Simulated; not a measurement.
# Ba3As4Li4, LDA with spin-orbit coupling: a self-consistent calculation at fixed positions

Program: an electronic-structure code (development build), plane waves with its own PAW datasets. The cell is strained, with displaced atoms. It was generated, and needn't be a real material.

## Input

Lengths are in Å, energies in eV and positions fractional. Keys for the starting density, mixing and convergence are left out.

```yaml
crystal:
  lattice:
    - [0.295506, 7.116509, -0.087218]
    - [4.740328, 0.193752, -0.0291]
    - [2.566308, 3.750227, -7.943923]
  atoms:
    - { symbol: Ba, position: [0.999398, 0.00292, 0.007056] }
    - { symbol: Ba, position: [0.581286, 0.154075, 0.755415] }
    - { symbol: Ba, position: [0.354122, 0.811679, 0.295198] }
    - { symbol: As, position: [0.643336, 0.53548, 0.023359] }
    - { symbol: As, position: [0.347821, 0.504329, 0.998168] }
    - { symbol: As, position: [0.23115, 0.209885, 0.569303] }
    - { symbol: As, position: [0.811646, 0.706853, 0.434891] }
    - { symbol: Li, position: [0.648809, 0.31375, 0.363164] }
    - { symbol: Li, position: [0.013873, 0.302053, 0.379954] }
    - { symbol: Li, position: [0.366313, 0.678926, 0.647102] }
    - { symbol: Li, position: [0.989588, 0.661994, 0.642241] }
kpoints:
  mp_grid: { grid: [3, 4, 3], shift: [0.0, 0.5, 0.5] }
magnetization:
  noncollinear: true
  spin_orbit: true
scf:
  occupations: { method: cold, width: 0.1194 }
hamiltonian:
  pseudopotentials: { kind: paw_fr }
  xc: lda
basis:
  ecutwfc: 420
```

## Result

- Free energy: -37263.7685 eV per cell, -3387.6153 eV per atom (its zero depends on the PAW datasets)
- Energy extrapolated to zero smearing: -37263.7685 eV per cell
- Valence electrons: 102
- k-points at the start of the run: 18
- Spin: spinor wavefunctions, with every site's spin moment under 0.01 μB

Electrons near each atom are the smooth valence density's integral over a sphere (radii in Å: Ba 1.40, As 1.40, Li 1.40). The spheres may overlap, only waves up to 11 Å⁻¹ are summed, and the values aren't ionic charges.

| Atom | Electrons |
|---|---|
| Ba 1 | 7.35 |
| Ba 2 | 7.44 |
| Ba 3 | 7.44 |
| As 4 | 14.24 |
| As 5 | 14.28 |
| As 6 | 14.10 |
| As 7 | 14.08 |
| Li 8 | 2.66 |
| Li 9 | 2.80 |
| Li 10 | 2.69 |
| Li 11 | 2.66 |

Long-wave Fourier components of the smooth valence density, as its integral over the cell times exp(-iG·r), in electrons:

| h k l | d, Å | Re | Im |
|---|---|---|---|
| 0 0 1 | 7.884 | 1.38 | -1.25 |
| 1 0 1 | 6.529 | -9.57 | -0.91 |
| 1 0 0 | 6.415 | -11.4 | -3.56 |
| 0 1 1 | 4.542 | -1.94 | 6.39 |
| 0 1 0 | 4.515 | -17.1 | 3.31 |
| 1 0 2 | 4.272 | -12.1 | 2.11 |
| 1 0 -1 | 4.177 | -21.5 | 3.32 |
| 1 1 1 | 4.093 | 26.0 | -0.92 |
| 0 0 2 | 3.942 | 33.2 | -0.77 |
| 1 -1 0 | 3.794 | 28.5 | -6.78 |
| 1 1 2 | 3.667 | -3.70 | -4.34 |
| 1 1 0 | 3.599 | -1.86 | -3.70 |
| 2 0 1 | 3.549 | 20.4 | -3.58 |
| 0 1 2 | 3.534 | -31.0 | 2.07 |

This state isn't known to be the ground state.
